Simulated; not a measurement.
# GaO3Co, r2SCAN +U: a self-consistent calculation at fixed positions

Program: an electronic-structure code (development build), plane waves with its own PAW datasets. The cell is a known structure type with other elements put in, then strained and with its atoms displaced. It was generated, and needn't be a real material.

## Input

Lengths are in Å, energies in eV and positions fractional. Keys for the starting density, mixing and convergence are left out.

```yaml
crystal:
  lattice:
    - [3.628351, 0.087551, -0.124977]
    - [0.087551, 3.621907, -0.041894]
    - [-0.124977, -0.041894, 3.512629]
  atoms:
    - { symbol: Ga, position: [0.998779, 0.995144, 0.006108] }
    - { symbol: O, position: [0.473522, 0.498233, 0.995012] }
    - { symbol: O, position: [0.009718, 0.492393, 0.506951] }
    - { symbol: O, position: [0.486344, 0.00632, 0.502075] }
    - { symbol: Co, position: [0.504204, 0.500251, 0.494249] }
kpoints:
  mp_grid: { grid: [5, 5, 5], shift: [0.0, 0.0, 0.5] }
magnetization:
  spin_polarized: true
scf:
  occupations: { method: gaussian, width: 0.2487 }
hamiltonian:
  pseudopotentials: { kind: paw }
  xc: r2scan
  hubbard:
    projectors: all-electron-ortho-atomic
    sites: [{ species: Co, l: d, u_eff: 5.37 }]
    double_counting: amf
basis:
  ecutwfc: 500
```

## Result

- Free energy: -10625.6438 eV per cell, -2125.1288 eV per atom (its zero depends on the PAW datasets)
- Energy extrapolated to zero smearing: -10625.6238 eV per cell
- Valence electrons: 48
- k-points at the start of the run: 63
- Spin: collinear, with every site's spin moment under 0.01 μB

Electrons near each atom are the smooth valence density's integral over a sphere (radii in Å: Ga 1.40, O 0.95, Co 1.39). The spheres may overlap, only waves up to 11 Å⁻¹ are summed, and the values aren't ionic charges.

| Atom | Electrons |
|---|---|
| Ga 1 | 11.42 |
| O 2 | 5.83 |
| O 3 | 5.77 |
| O 4 | 5.78 |
| Co 5 | 19.20 |

Eigenvalues of the Hubbard occupation matrices (spin up; spin down):

- Co 5 3d: 0.27 0.30 0.98 0.98 0.98; 0.27 0.30 0.98 0.98 0.98

Long-wave Fourier components of the smooth valence density, as its integral over the cell times exp(-iG·r), in electrons:

| h k l | d, Å | Re | Im |
|---|---|---|---|
| 1 0 0 | 3.619 | -8.55 | -1.12 |
| 0 1 0 | 3.618 | -8.62 | -0.17 |
| 0 0 1 | 3.506 | -8.51 | -0.42 |
| 1 1 0 | 2.621 | 15.6 | 0.56 |
| 1 0 -1 | 2.610 | 15.6 | -0.44 |
| 0 1 -1 | 2.545 | 15.4 | 0.68 |
| 1 -1 0 | 2.500 | 15.3 | 0.07 |
| 0 1 1 | 2.492 | 15.2 | 0.39 |
| 1 0 1 | 2.435 | 15.1 | -0.23 |
| 1 1 -1 | 2.168 | 7.31 | 2.01 |
| 1 -1 -1 | 2.068 | 6.86 | 1.34 |
| 1 1 1 | 2.036 | 6.69 | 0.49 |
| 1 -1 1 | 2.004 | 6.49 | -0.09 |
| 2 0 0 | 1.809 | 22.7 | 0.62 |

This state isn't known to be the ground state.
